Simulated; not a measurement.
# Ca2Be2As2, a composed functional: a self-consistent calculation at fixed positions

Program: an electronic-structure code (development build), plane waves with its own PAW datasets. The cell is a known structure type with other elements put in, at an estimated volume. It was generated, and needn't be a real material.

## Input

Lengths are in Å, energies in eV and positions fractional. Keys for the starting density, mixing and convergence are left out.

```yaml
crystal:
  lattice:
    - [3.885756, 0.0, 0.0]
    - [-1.942878, 3.365166, 0.0]
    - [0.0, 0.0, 9.102027]
  atoms:
    - { symbol: Ca, position: [0.0, 0.0, 0.0] }
    - { symbol: Ca, position: [0.0, 0.0, 0.5] }
    - { symbol: Be, position: [0.3333, 0.6667, 0.75] }
    - { symbol: Be, position: [0.6666, 0.3333, 0.25] }
    - { symbol: As, position: [0.3333, 0.6667, 0.25] }
    - { symbol: As, position: [0.6666, 0.3333, 0.75] }
kpoints:
  mp_grid: { grid: [5, 5, 2], shift: [0.0, 0.0, 0.0] }
magnetization:
  spin_polarized: false
scf:
  occupations: { method: cold, width: 0.0664 }
  lower_state_search: "off"
hamiltonian:
  pseudopotentials: { kind: paw }
  xc: { exchange: { pbe: 0.34, rpbe: 0.66 }, correlation: lda }
basis:
  ecutwfc: 420
```

## Result

- Free energy: -13672.5585 eV per cell, -2278.7597 eV per atom (its zero depends on the PAW datasets)
- Energy extrapolated to zero smearing: -13672.5593 eV per cell
- Valence electrons: 54
- k-points at the start of the run: 18
- Spin: not polarised

Electrons near each atom are the smooth valence density's integral over a sphere (radii in Å: Ca 1.40, Be 1.31, As 1.40). The spheres may overlap, only waves up to 11 Å⁻¹ are summed, and the values aren't ionic charges.

| Atom | Electrons |
|---|---|
| Ca 1 | 8.46 |
| Ca 2 | 8.46 |
| Be 3 | 2.06 |
| Be 4 | 2.06 |
| As 5 | 14.33 |
| As 6 | 14.33 |

Long-wave Fourier components of the smooth valence density, as its integral over the cell times exp(-iG·r), in electrons:

| h k l | d, Å | Re | Im |
|---|---|---|---|
| 0 0 2 | 4.551 | -12.4 | 0.00 |
| 0 1 0 | 3.365 | 0.51 | 0.00 |
| 1 0 0 | 3.365 | 0.50 | 0.00 |
| 1 -1 0 | 3.365 | 0.50 | 0.00 |
| 0 1 1 | 3.156 | 17.0 | 0.00 |
| 0 1 -1 | 3.156 | -17.0 | 0.00 |
| 1 0 1 | 3.156 | -17.0 | -0.01 |
| 1 0 -1 | 3.156 | 17.0 | 0.01 |
| 1 -1 1 | 3.156 | 17.0 | 0.01 |
| 1 -1 -1 | 3.156 | -17.0 | -0.01 |
| 0 1 2 | 2.706 | 20.1 | 0.00 |
| 0 1 -2 | 2.706 | 20.1 | 0.00 |
| 1 0 2 | 2.706 | 20.2 | 0.00 |
| 1 0 -2 | 2.706 | 20.2 | 0.00 |

This state isn't known to be the ground state.
